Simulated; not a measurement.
# Sb6La8, PBEsol: a self-consistent calculation at fixed positions

Program: an electronic-structure code (development build), plane waves with its own PAW datasets. The cell matches entry 1537928 of the Crystallography Open Database, at 0.991 times its volume per atom.

## Input

Lengths are in Å, energies in eV and positions fractional. Keys for the starting density, mixing and convergence are left out.

```yaml
crystal:
  lattice:
    - [-4.80008837, 4.80008837, 4.80008837]
    - [4.80008837, -4.80008837, 4.80008837]
    - [4.80008837, 4.80008837, -4.80008837]
  atoms:
    - { symbol: Sb, position: [0.25, 0.625, 0.375] }
    - { symbol: Sb, position: [0.375, 0.25, 0.625] }
    - { symbol: Sb, position: [0.75, 0.875, 0.125] }
    - { symbol: Sb, position: [0.125, 0.75, 0.875] }
    - { symbol: Sb, position: [0.625, 0.375, 0.25] }
    - { symbol: Sb, position: [0.875, 0.125, 0.75] }
    - { symbol: La, position: [0.142, 0.142, 0.142] }
    - { symbol: La, position: [0.858, 0.5, 0.0] }
    - { symbol: La, position: [0.5, 0.0, 0.358] }
    - { symbol: La, position: [0.0, 0.858, 0.5] }
    - { symbol: La, position: [0.358, 0.5, 0.0] }
    - { symbol: La, position: [0.642, 0.642, 0.642] }
    - { symbol: La, position: [0.0, 0.358, 0.5] }
    - { symbol: La, position: [0.5, 0.0, 0.858] }
kpoints:
  mp_grid: { grid: [3, 3, 3], shift: [0.5, 0.5, 0.5] }
magnetization:
  spin_polarized: false
scf:
  occupations: { method: fermi_dirac }
  lower_state_search: "off"
hamiltonian:
  pseudopotentials: { kind: paw }
  xc: pbesol
basis:
  ecutwfc: 420
```

## Result

- Free energy: -87755.0477 eV per cell, -6268.2177 eV per atom (its zero depends on the PAW datasets)
- Energy extrapolated to zero smearing: -87754.8018 eV per cell
- Valence electrons: 178
- k-points at the start of the run: 4
- Spin: not polarised

Electrons near each atom are the smooth valence density's integral over a sphere (radii in Å: Sb 1.40, La 1.40). The spheres may overlap, only waves up to 11 Å⁻¹ are summed, and the values aren't ionic charges.

| Atom | Electrons |
|---|---|
| Sb 1 | 13.27 |
| Sb 2 | 13.27 |
| Sb 3 | 13.27 |
| Sb 4 | 13.27 |
| Sb 5 | 13.27 |
| Sb 6 | 13.27 |
| La 7 | 8.23 |
| La 8 | 8.23 |
| La 9 | 8.23 |
| La 10 | 8.23 |
| La 11 | 8.23 |
| La 12 | 8.23 |
| La 13 | 8.23 |
| La 14 | 8.23 |

Long-wave Fourier components of the smooth valence density, as its integral over the cell times exp(-iG·r), in electrons:

| h k l | d, Å | Re | Im |
|---|---|---|---|
| 0 1 1 | 3.919 | 7.69 | 19.3 |
| 0 1 -2 | 3.919 | 7.69 | 19.3 |
| 0 2 -1 | 3.919 | -7.69 | 19.3 |
| 1 0 1 | 3.919 | 7.69 | 19.3 |
| 1 0 -2 | 3.919 | -7.69 | -19.3 |
| 1 1 0 | 3.919 | 7.69 | 19.3 |
| 1 1 -2 | 3.919 | -7.69 | -19.3 |
| 1 -2 0 | 3.919 | 7.69 | 19.3 |
| 1 -2 1 | 3.919 | -7.69 | -19.3 |
| 2 0 -1 | 3.919 | 7.69 | -19.3 |
| 2 -1 0 | 3.919 | -7.69 | 19.3 |
| 2 -1 -1 | 3.919 | -7.69 | 19.3 |
| 0 0 2 | 3.394 | -4.33 | 0.00 |
| 0 2 0 | 3.394 | -4.33 | 0.00 |

This state isn't known to be the ground state.
